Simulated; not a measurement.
# Fe6Ga6Sc, PBE: a self-consistent calculation at fixed positions

Program: an electronic-structure code (development build), plane waves with its own PAW datasets. The cell is a slab in vacuum. It was generated, and needn't be a real material.

## Input

Lengths are in Å, energies in eV and positions fractional. Keys for the starting density, mixing and convergence are left out.

```yaml
crystal:
  lattice:
    - [6.562483, 0.0, 0.0]
    - [-1.093827, 6.672556, 0.0]
    - [0.0, 0.0, 13.570954]
  atoms:
    - { symbol: Fe, position: [0.981326, 0.528524, 0.295692] }
    - { symbol: Fe, position: [0.472145, 0.01798, 0.293244] }
    - { symbol: Ga, position: [0.345427, 0.649323, 0.242779] }
    - { symbol: Ga, position: [0.870656, 0.135968, 0.030078] }
    - { symbol: Ga, position: [0.44005, 0.238602, 0.136193] }
    - { symbol: Ga, position: [0.764191, 0.552299, 0.13062] }
    - { symbol: Sc, position: [0.115091, 0.909743, 0.139686] }
    - { symbol: Ga, position: [0.839878, 0.172605, 0.249344] }
    - { symbol: Ga, position: [0.363399, 0.653762, 0.022341] }
    - { symbol: Fe, position: [0.234846, 0.277723, 0.296472] }
    - { symbol: Fe, position: [0.107384, 0.399021, 0.13544] }
    - { symbol: Fe, position: [0.732744, 0.767933, 0.296928] }
    - { symbol: Fe, position: [0.603748, 0.889932, 0.138375] }
kpoints:
  mp_grid: { grid: [3, 3, 1], shift: [0.5, 0.0, 0.0] }
magnetization:
  spin_polarized: false
scf:
  occupations: { method: fermi_dirac }
  lower_state_search: "off"
hamiltonian:
  pseudopotentials: { kind: paw }
  xc: pbe
basis:
  ecutwfc: 420
```

## Result

- Free energy: -51706.2083 eV per cell, -3977.4006 eV per atom (its zero depends on the PAW datasets)
- Energy extrapolated to zero smearing: -51705.7571 eV per cell
- Valence electrons: 185
- k-points at the start of the run: 5
- Spin: not polarised

Electrons near each atom are the smooth valence density's integral over a sphere (radii in Å: Fe 1.40, Ga 1.40, Sc 1.40). The spheres may overlap, only waves up to 11 Å⁻¹ are summed, and the values aren't ionic charges.

| Atom | Electrons |
|---|---|
| Fe 1 | 15.50 |
| Fe 2 | 15.49 |
| Ga 3 | 12.14 |
| Ga 4 | 11.77 |
| Ga 5 | 11.97 |
| Ga 6 | 11.90 |
| Sc 7 | 9.37 |
| Ga 8 | 12.04 |
| Ga 9 | 11.75 |
| Fe 10 | 15.43 |
| Fe 11 | 15.66 |
| Fe 12 | 15.36 |
| Fe 13 | 15.62 |

Long-wave Fourier components of the smooth valence density, as its integral over the cell times exp(-iG·r), in electrons:

| h k l | d, Å | Re | Im |
|---|---|---|---|
| 0 0 1 | 13.571 | 52.2 | -141 |
| 0 0 2 | 6.785 | -60.0 | -39.3 |
| 0 1 0 | 6.673 | -4.08 | -1.26 |
| 1 0 0 | 6.476 | -3.09 | -0.09 |
| 0 1 1 | 5.988 | -3.22 | 2.54 |
| 0 1 -1 | 5.988 | 0.39 | -4.00 |
| 1 0 1 | 5.845 | -1.90 | 2.68 |
| 1 0 -1 | 5.845 | -2.30 | -2.15 |
| 1 -1 0 | 5.076 | -11.2 | 38.4 |
| 0 1 2 | 4.758 | -1.42 | 3.10 |
| 0 1 -2 | 4.758 | 4.14 | -0.91 |
| 1 -1 1 | 4.754 | 17.3 | 28.6 |
| 1 -1 -1 | 4.754 | -24.0 | 11.8 |
| 1 0 2 | 4.685 | 2.60 | 3.64 |

This state isn't known to be the ground state.
